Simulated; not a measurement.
# Li4Pt2, r2SCAN: a self-consistent calculation at fixed positions

Program: an electronic-structure code (development build), plane waves with its own PAW datasets. The cell is a known structure type with other elements put in, at an estimated volume, with no exact symmetry. It was generated, and needn't be a real material.

## Input

Lengths are in Å, energies in eV and positions fractional. Keys for the starting density, mixing and convergence are left out.

```yaml
crystal:
  lattice:
    - [4.1719312, 0.05781107, 0.04950938]
    - [-2.00460241, 3.72672178, 2.74620126]
    - [2.06719701, -3.60823546, 2.63338593]
  atoms:
    - { symbol: Li, position: [0.34623, 0.07197, 0.402018] }
    - { symbol: Li, position: [0.337692, 0.579963, 0.907795] }
    - { symbol: Li, position: [0.630606, 0.441832, 0.086197] }
    - { symbol: Li, position: [0.631133, 0.890585, 0.604416] }
    - { symbol: Pt, position: [0.031508, 0.009911, 0.975737] }
    - { symbol: Pt, position: [0.963312, 0.479618, 0.492968] }
kpoints:
  mp_grid: { grid: [5, 4, 4], shift: [0.0, 0.0, 0.5] }
magnetization:
  spin_polarized: false
scf:
  occupations: { method: fermi_dirac }
  lower_state_search: "off"
hamiltonian:
  pseudopotentials: { kind: paw }
  xc: r2scan
basis:
  ecutwfc: 500
```

## Result

- Free energy: -25897.1259 eV per cell, -4316.1877 eV per atom (its zero depends on the PAW datasets)
- Energy extrapolated to zero smearing: -25897.0913 eV per cell
- Valence electrons: 48
- k-points at the start of the run: 40
- Spin: not polarised

Electrons near each atom are the smooth valence density's integral over a sphere (radii in Å: Li 1.40, Pt 1.40). The spheres may overlap, only waves up to 11 Å⁻¹ are summed, and the values aren't ionic charges.

| Atom | Electrons |
|---|---|
| Li 1 | 2.89 |
| Li 2 | 2.94 |
| Li 3 | 2.91 |
| Li 4 | 2.96 |
| Pt 5 | 17.02 |
| Pt 6 | 17.01 |

Long-wave Fourier components of the smooth valence density, as its integral over the cell times exp(-iG·r), in electrons:

| h k l | d, Å | Re | Im |
|---|---|---|---|
| 0 1 0 | 4.439 | -0.22 | -1.98 |
| 0 0 1 | 4.258 | 0.04 | 1.69 |
| 0 1 -1 | 3.693 | 21.6 | -1.69 |
| 1 0 0 | 3.673 | 19.9 | -0.05 |
| 1 -1 1 | 3.590 | 21.6 | 1.94 |
| 1 0 1 | 3.331 | 0.24 | -3.85 |
| 1 -1 0 | 3.259 | 0.37 | -2.70 |
| 0 1 1 | 2.687 | 12.4 | 2.40 |
| 1 1 0 | 2.535 | 0.10 | -6.00 |
| 1 -2 1 | 2.450 | -0.68 | 1.64 |
| 1 0 -1 | 2.437 | -0.26 | -4.49 |
| 1 -1 2 | 2.416 | 0.53 | -1.00 |
| 0 2 -1 | 2.276 | 0.95 | -3.66 |
| 0 2 0 | 2.219 | 18.2 | 1.01 |

This state isn't known to be the ground state.
